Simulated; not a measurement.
# Bi2K2O12Li12, a composed functional: a self-consistent calculation at fixed positions

Program: an electronic-structure code (development build), plane waves with its own PAW datasets. The cell is strained, with displaced atoms. It was generated, and needn't be a real material.

## Input

Lengths are in Å, energies in eV and positions fractional. Keys for the starting density, mixing and convergence are left out.

```yaml
crystal:
  lattice:
    - [8.495865, 4.753795, 4.813549]
    - [-4.2881, 2.444848, 2.408395]
    - [0.038763, -4.819042, 2.404883]
  atoms:
    - { symbol: Bi, position: [0.002926, 0.990271, 0.012988] }
    - { symbol: Bi, position: [0.500369, 0.991144, 0.005051] }
    - { symbol: K, position: [0.250088, 0.511289, 0.503163] }
    - { symbol: K, position: [0.750945, 0.489952, 0.505779] }
    - { symbol: O, position: [0.133657, 0.92273, 0.286484] }
    - { symbol: O, position: [0.643504, 0.916122, 0.283927] }
    - { symbol: O, position: [0.138192, 0.285271, 0.920618] }
    - { symbol: O, position: [0.639604, 0.289336, 0.90302] }
    - { symbol: O, position: [0.445673, 0.259168, 0.269238] }
    - { symbol: O, position: [0.945667, 0.273372, 0.274965] }
    - { symbol: O, position: [0.356682, 0.094875, 0.715853] }
    - { symbol: O, position: [0.862423, 0.105448, 0.717141] }
    - { symbol: O, position: [0.034179, 0.715064, 0.705691] }
    - { symbol: O, position: [0.549793, 0.727348, 0.72113] }
    - { symbol: O, position: [0.356085, 0.723266, 0.076514] }
    - { symbol: O, position: [0.862941, 0.725075, 0.08566] }
    - { symbol: Li, position: [0.32396, 0.327343, 0.991519] }
    - { symbol: Li, position: [0.830442, 0.353485, 0.999967] }
    - { symbol: Li, position: [0.001189, 0.666521, 0.347056] }
    - { symbol: Li, position: [0.498209, 0.661178, 0.361134] }
    - { symbol: Li, position: [0.183612, 0.019283, 0.670322] }
    - { symbol: Li, position: [0.67485, 0.991862, 0.632891] }
    - { symbol: Li, position: [0.185784, 0.649143, 0.998544] }
    - { symbol: Li, position: [0.667137, 0.644241, 0.985174] }
    - { symbol: Li, position: [0.004129, 0.333581, 0.641554] }
    - { symbol: Li, position: [0.500356, 0.345311, 0.660231] }
    - { symbol: Li, position: [0.325775, 0.989337, 0.343047] }
    - { symbol: Li, position: [0.830582, 0.996281, 0.349198] }
kpoints:
  mp_grid: { grid: [2, 4, 4], shift: [0.5, 0.5, 0.5] }
magnetization:
  spin_polarized: false
scf:
  occupations: { method: fermi_dirac, width: 0.0319 }
  lower_state_search: "off"
hamiltonian:
  pseudopotentials: { kind: paw }
  xc: { exchange: { rpbe: 0.62, b88: 0.38 }, correlation: vwn5 }
basis:
  ecutwfc: 420
```

## Result

- Free energy: -37605.6794 eV per cell, -1343.0600 eV per atom (its zero depends on the PAW datasets)
- Energy extrapolated to zero smearing: -37605.6794 eV per cell
- Valence electrons: 156
- k-points at the start of the run: 16
- Spin: not polarised

Electrons near each atom are the smooth valence density's integral over a sphere (radii in Å: Bi 1.40, K 1.40, O 0.95, Li 1.40). The spheres may overlap, only waves up to 11 Å⁻¹ are summed, and the values aren't ionic charges.

| Atom | Electrons |
|---|---|
| Bi 1 | 13.20 |
| Bi 2 | 13.09 |
| K 3 | 7.87 |
| K 4 | 7.88 |
| O 5 | 5.79 |
| O 6 | 5.75 |
| O 7 | 5.75 |
| O 8 | 5.72 |
| O 9 | 5.75 |
| O 10 | 5.74 |
| O 11 | 5.75 |
| O 12 | 5.72 |
| O 13 | 5.72 |
| O 14 | 5.76 |
| O 15 | 5.79 |
| O 16 | 5.79 |
| Li 17 | 3.88 |
| Li 18 | 3.84 |
| Li 19 | 3.97 |
| Li 20 | 3.62 |
| Li 21 | 3.98 |
| Li 22 | 4.07 |
| Li 23 | 3.97 |
| Li 24 | 3.88 |
| Li 25 | 3.89 |
| Li 26 | 3.78 |
| Li 27 | 3.96 |
| Li 28 | 4.06 |

Long-wave Fourier components of the smooth valence density, as the integral over the cell of the density times exp(-iG·r), in electrons:

| h k l | d, Å | Re | Im |
|---|---|---|---|
| 1 0 0 | 10.266 | 0.71 | -0.04 |
| 1 -1 0 | 5.222 | -0.52 | -0.41 |
| 0 1 0 | 5.170 | 19.4 | -0.02 |
| 2 0 0 | 5.133 | 17.4 | 1.39 |
| 0 0 1 | 5.107 | 17.6 | -0.14 |
| 1 0 -1 | 5.099 | -0.25 | 0.44 |
| 2 -1 0 | 4.268 | 13.1 | -1.79 |
| 0 1 -1 | 4.226 | 11.4 | 4.16 |
| 1 1 0 | 4.184 | -0.41 | -1.12 |
| 1 0 1 | 4.181 | -1.02 | -2.61 |
| 2 0 -1 | 4.168 | 11.8 | 1.50 |
| 1 -1 1 | 3.934 | 1.24 | -0.58 |
| 1 1 -1 | 3.882 | -1.78 | -0.30 |
| 3 0 0 | 3.422 | 2.19 | 1.97 |

This state isn't known to be the ground state.
